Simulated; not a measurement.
# PbAuMn, LDA with spin-orbit coupling: a self-consistent calculation at fixed positions

Program: an electronic-structure code (development build), plane waves with its own PAW datasets. The cell is a known structure type with other elements put in, then strained and with its atoms displaced. It was generated, and needn't be a real material.

## Input

Lengths are in Å, energies in eV and positions fractional. Keys for the starting density, mixing and convergence are left out.

```yaml
crystal:
  lattice:
    - [0.072057, 3.183357, 3.170158]
    - [3.24874, 0.034452, 3.207763]
    - [3.233209, 3.20543, 0.049984]
  atoms:
    - { symbol: Pb, position: [0.933918, 0.050472, 0.040295] }
    - { symbol: Au, position: [0.282605, 0.201769, 0.270425] }
    - { symbol: Mn, position: [0.520303, 0.457176, 0.472912] }
kpoints:
  mp_grid: { grid: [5, 5, 5], shift: [0.0, 0.0, 0.0] }
magnetization:
  noncollinear: true
  spin_orbit: true
scf:
  occupations: { method: gaussian, width: 0.069 }
hamiltonian:
  pseudopotentials: { kind: paw_fr }
  xc: lda
basis:
  ecutwfc: 420
```

## Result

- Free energy: -28377.7558 eV per cell, -9459.2519 eV per atom (its zero depends on the PAW datasets)
- Energy extrapolated to zero smearing: -28377.7440 eV per cell
- Valence electrons: 48
- k-points at the start of the run: 63
- Spin: spinor wavefunctions, with every site's spin moment under 0.01 μB

Electrons near each atom are the smooth valence density's integral over a sphere (radii in Å: Pb 1.40, Au 1.40, Mn 1.40). The spheres may overlap, only waves up to 11 Å⁻¹ are summed, and the values aren't ionic charges.

| Atom | Electrons |
|---|---|
| Pb 1 | 12.32 |
| Au 2 | 18.13 |
| Mn 3 | 14.22 |

Long-wave Fourier components of the smooth valence density, as its integral over the cell times exp(-iG·r), in electrons:

| h k l | d, Å | Re | Im |
|---|---|---|---|
| 1 1 1 | 3.734 | -1.69 | 8.71 |
| 0 1 0 | 3.681 | 1.46 | -18.9 |
| 0 0 1 | 3.657 | -4.43 | -17.7 |
| 1 0 0 | 3.623 | -6.03 | -8.12 |
| 0 1 1 | 3.204 | 4.30 | -1.80 |
| 1 0 1 | 3.177 | 6.98 | 5.76 |
| 1 1 0 | 3.163 | 6.31 | 1.09 |
| 1 2 1 | 2.282 | 20.1 | 4.60 |
| 1 1 2 | 2.276 | 20.7 | 0.52 |
| 2 1 1 | 2.245 | 21.3 | 0.88 |
| 0 1 -1 | 2.237 | 21.1 | 3.97 |
| 1 -1 0 | 2.236 | 18.7 | -3.90 |
| 1 0 -1 | 2.221 | 20.1 | 0.02 |
| 1 2 2 | 1.953 | -1.35 | -14.3 |

A later search on this cell and these settings reached a state 613 meV per atom lower, so the state above isn't the ground state.
